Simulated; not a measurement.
# Ga6Mg6La6, a composed functional: a self-consistent calculation at fixed positions

Program: an electronic-structure code (development build), plane waves with its own PAW datasets. The cell is strained, with displaced atoms. It was generated, and needn't be a real material.

## Input

Lengths are in Å, energies in eV and positions fractional. Keys for the starting density, mixing and convergence are left out.

```yaml
crystal:
  lattice:
    - [7.534623, -0.076293, -0.098498]
    - [-3.892933, 6.385118, 4.44623]
    - [3.773834, -6.457476, 4.45138]
  atoms:
    - { symbol: Ga, position: [0.341192, 0.085353, 0.398677] }
    - { symbol: Ga, position: [0.288755, 0.573001, 0.943864] }
    - { symbol: Ga, position: [0.646066, 0.390578, 0.053945] }
    - { symbol: Ga, position: [0.700064, 0.960813, 0.587142] }
    - { symbol: Ga, position: [0.96486, 0.979492, 0.032507] }
    - { symbol: Ga, position: [0.027757, 0.502569, 0.493275] }
    - { symbol: Mg, position: [0.230639, 0.256929, 0.214978] }
    - { symbol: Mg, position: [0.282874, 0.750754, 0.764657] }
    - { symbol: Mg, position: [0.739644, 0.158457, 0.437767] }
    - { symbol: Mg, position: [0.767463, 0.646173, 0.885549] }
    - { symbol: Mg, position: [0.029186, 0.32667, 0.073677] }
    - { symbol: Mg, position: [0.006091, 0.828101, 0.584252] }
    - { symbol: La, position: [0.570683, 0.986643, 0.007296] }
    - { symbol: La, position: [0.595714, 0.51345, 0.490924] }
    - { symbol: La, position: [0.376467, 0.691755, 0.317377] }
    - { symbol: La, position: [0.384873, 0.150041, 0.793672] }
    - { symbol: La, position: [0.001779, 0.782043, 0.202852] }
    - { symbol: La, position: [0.957462, 0.291967, 0.715601] }
kpoints:
  mp_grid: { grid: [3, 3, 3], shift: [0.5, 0.0, 0.0] }
magnetization:
  spin_polarized: false
scf:
  occupations: { method: fermi_dirac, width: 0.0624 }
  lower_state_search: "off"
hamiltonian:
  pseudopotentials: { kind: paw }
  xc: { exchange: { rpw86: 0.15, pbe: 0.85 }, correlation: vwn5 }
basis:
  ecutwfc: 420
```

## Result

- Free energy: -72507.4364 eV per cell, -4028.1909 eV per atom (its zero depends on the PAW datasets)
- Energy extrapolated to zero smearing: -72507.3797 eV per cell
- Valence electrons: 204
- k-points at the start of the run: 14
- Spin: not polarised

Electrons near each atom are the smooth valence density's integral over a sphere (radii in Å: Ga 1.40, Mg 1.40, La 1.40). The spheres may overlap, only waves up to 11 Å⁻¹ are summed, and the values aren't ionic charges.

| Atom | Electrons |
|---|---|
| Ga 1 | 12.10 |
| Ga 2 | 12.22 |
| Ga 3 | 12.19 |
| Ga 4 | 12.35 |
| Ga 5 | 12.25 |
| Ga 6 | 12.33 |
| Mg 7 | 9.13 |
| Mg 8 | 9.10 |
| Mg 9 | 9.14 |
| Mg 10 | 9.02 |
| Mg 11 | 9.14 |
| Mg 12 | 9.08 |
| La 13 | 8.33 |
| La 14 | 8.26 |
| La 15 | 8.39 |
| La 16 | 8.38 |
| La 17 | 8.34 |
| La 18 | 8.41 |

Long-wave Fourier components of the smooth valence density, as its integral over the cell times exp(-iG·r), in electrons:

| h k l | d, Å | Re | Im |
|---|---|---|---|
| 0 0 1 | 7.355 | 3.54 | -0.71 |
| 0 1 0 | 7.241 | 2.53 | -1.51 |
| 1 -1 1 | 6.546 | 9.90 | -8.16 |
| 1 0 0 | 6.428 | 10.2 | -3.08 |
| 0 1 -1 | 6.381 | 3.06 | -2.48 |
| 1 -1 0 | 5.825 | -9.11 | 3.07 |
| 1 0 1 | 5.673 | -8.20 | -6.00 |
| 0 1 1 | 4.447 | -26.2 | -2.13 |
| 1 -2 1 | 4.313 | 5.33 | 2.76 |
| 1 -1 2 | 4.296 | 4.29 | -5.05 |
| 1 0 -1 | 4.291 | 8.70 | -3.75 |
| 1 1 0 | 4.186 | 0.03 | 11.6 |
| 0 1 -2 | 3.863 | 0.23 | 5.07 |
| 0 2 -1 | 3.813 | -7.25 | 9.09 |

This state isn't known to be the ground state.
